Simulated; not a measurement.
# Hf6Ga2Fe, PBEsol: a self-consistent calculation at fixed positions

Program: an electronic-structure code (development build), plane waves with its own PAW datasets. The cell is a known structure type with other elements put in, at an estimated volume. It was generated, and needn't be a real material.

## Input

Lengths are in Å, energies in eV and positions fractional. Keys for the starting density, mixing and convergence are left out.

```yaml
crystal:
  lattice:
    - [8.417387, 0.0, 0.0]
    - [-4.208694, 7.289674, 0.0]
    - [0.0, 0.0, 3.571016]
  atoms:
    - { symbol: Hf, position: [0.2531, 0.0, 0.5] }
    - { symbol: Hf, position: [0.7469, 0.7469, 0.5] }
    - { symbol: Hf, position: [0.0, 0.2531, 0.5] }
    - { symbol: Ga, position: [0.3333, 0.6667, 0.5] }
    - { symbol: Ga, position: [0.6667, 0.3333, 0.5] }
    - { symbol: Fe, position: [0.0, 0.0, 0.0] }
    - { symbol: Hf, position: [0.6035, 0.0, 0.0] }
    - { symbol: Hf, position: [0.3965, 0.3965, 0.0] }
    - { symbol: Hf, position: [0.0, 0.6035, 0.0] }
kpoints:
  mp_grid: { grid: [3, 3, 5], shift: [0.0, 0.0, 0.5] }
magnetization:
  spin_polarized: false
scf:
  occupations: { method: fermi_dirac }
  lower_state_search: "off"
hamiltonian:
  pseudopotentials: { kind: paw }
  xc: pbesol
basis:
  ecutwfc: 420
```

## Result

- Free energy: -105522.6289 eV per cell, -11724.7365 eV per atom (its zero depends on the PAW datasets)
- Energy extrapolated to zero smearing: -105522.4392 eV per cell
- Valence electrons: 198
- k-points at the start of the run: 12
- Spin: not polarised

Electrons near each atom are the smooth valence density's integral over a sphere (radii in Å: Hf 1.40, Ga 1.40, Fe 1.40). The spheres may overlap, only waves up to 11 Å⁻¹ are summed, and the values aren't ionic charges.

| Atom | Electrons |
|---|---|
| Hf 1 | 23.75 |
| Hf 2 | 23.75 |
| Hf 3 | 23.75 |
| Ga 4 | 11.91 |
| Ga 5 | 11.91 |
| Fe 6 | 15.61 |
| Hf 7 | 23.67 |
| Hf 8 | 23.67 |
| Hf 9 | 23.67 |

Long-wave Fourier components of the smooth valence density, as its integral over the cell times exp(-iG·r), in electrons:

| h k l | d, Å | Re | Im |
|---|---|---|---|
| 1 0 0 | 7.290 | 11.9 | 0.00 |
| 0 1 0 | 7.290 | 11.9 | 0.00 |
| 1 -1 0 | 7.290 | 11.8 | 0.00 |
| 1 1 0 | 4.209 | -14.3 | 2.80 |
| 2 -1 0 | 4.209 | -14.3 | -2.80 |
| 1 -2 0 | 4.209 | -14.3 | 2.80 |
| 2 0 0 | 3.645 | 12.9 | 0.00 |
| 0 2 0 | 3.645 | 12.9 | 0.00 |
| 2 -2 0 | 3.645 | 13.0 | 0.00 |
| 0 0 1 | 3.571 | -7.39 | 0.00 |
| 0 1 1 | 3.207 | -6.65 | 0.00 |
| 0 1 -1 | 3.207 | -6.65 | 0.00 |
| 1 0 1 | 3.207 | -6.65 | 0.00 |
| 1 0 -1 | 3.207 | -6.65 | 0.00 |

This state isn't known to be the ground state.
